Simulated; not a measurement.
# Cu2W2O8, a composed functional: a self-consistent calculation at fixed positions

Program: an electronic-structure code (development build), plane waves with its own PAW datasets. The cell is a slab in vacuum. It was generated, and needn't be a real material.

## Input

Lengths are in Å, energies in eV and positions fractional. Keys for the starting density, mixing and convergence are left out.

```yaml
crystal:
  lattice:
    - [5.043161, 0.0, 0.0]
    - [-0.218582, -7.142842, 0.0]
    - [0.0, 0.0, 16.325988]
  atoms:
    - { symbol: Cu, position: [0.233748, 0.863306, 0.118863] }
    - { symbol: Cu, position: [0.699488, 0.66972, 0.194313] }
    - { symbol: W, position: [0.223232, 0.343986, 0.107953] }
    - { symbol: W, position: [0.705581, 0.17876, 0.207247] }
    - { symbol: O, position: [0.403697, 0.606097, 0.136819] }
    - { symbol: O, position: [0.578924, 0.943843, 0.185213] }
    - { symbol: O, position: [0.403326, 0.295648, 0.23984] }
    - { symbol: O, position: [0.555989, 0.225793, 0.084068] }
    - { symbol: O, position: [0.066054, 0.375462, 0.011711] }
    - { symbol: O, position: [0.924956, 0.751156, 0.062654] }
    - { symbol: O, position: [0.058278, 0.102923, 0.140561] }
    - { symbol: O, position: [0.903894, 0.426385, 0.184324] }
kpoints:
  mp_grid: { grid: [4, 3, 1], shift: [0.0, 0.0, 0.0] }
magnetization:
  spin_polarized: false
scf:
  occupations: { method: fermi_dirac }
  lower_state_search: "off"
hamiltonian:
  pseudopotentials: { kind: paw }
  xc: { exchange: { pbe: 0.24, slater: 0.76 }, correlation: pbesol }
basis:
  ecutwfc: 420
```

## Result

- Free energy: -37803.8968 eV per cell, -3150.3247 eV per atom (its zero depends on the PAW datasets)
- Energy extrapolated to zero smearing: -37803.7336 eV per cell
- Valence electrons: 114
- k-points at the start of the run: 7
- Spin: not polarised

Electrons near each atom are the smooth valence density's integral over a sphere (radii in Å: Cu 1.40, W 1.40, O 0.95). The spheres may overlap, only waves up to 11 Å⁻¹ are summed, and the values aren't ionic charges.

| Atom | Electrons |
|---|---|
| Cu 1 | 18.57 |
| Cu 2 | 18.69 |
| W 3 | 13.03 |
| W 4 | 12.97 |
| O 5 | 5.58 |
| O 6 | 5.68 |
| O 7 | 5.61 |
| O 8 | 5.54 |
| O 9 | 5.55 |
| O 10 | 5.27 |
| O 11 | 5.65 |
| O 12 | 5.61 |

Long-wave Fourier components of the smooth valence density, as its integral over the cell times exp(-iG·r), in electrons:

| h k l | d, Å | Re | Im |
|---|---|---|---|
| 0 0 1 | 16.326 | 63.9 | -83.5 |
| 0 0 2 | 8.163 | -23.3 | -78.9 |
| 0 1 0 | 7.143 | -3.10 | -1.49 |
| 0 1 1 | 6.544 | -0.96 | 1.38 |
| 0 1 -1 | 6.544 | -2.02 | 0.14 |
| 0 0 3 | 5.442 | -52.1 | -15.3 |
| 0 1 2 | 5.375 | 6.11 | -3.35 |
| 0 1 -2 | 5.375 | -6.73 | 1.67 |
| 1 0 0 | 5.041 | -4.17 | -1.38 |
| 1 0 1 | 4.816 | 11.7 | -1.30 |
| 1 0 -1 | 4.816 | -1.61 | -21.3 |
| 0 1 3 | 4.329 | 1.49 | -15.9 |
| 0 1 -3 | 4.329 | -9.76 | -4.43 |
| 1 0 2 | 4.289 | 7.77 | -20.4 |

This state isn't known to be the ground state.
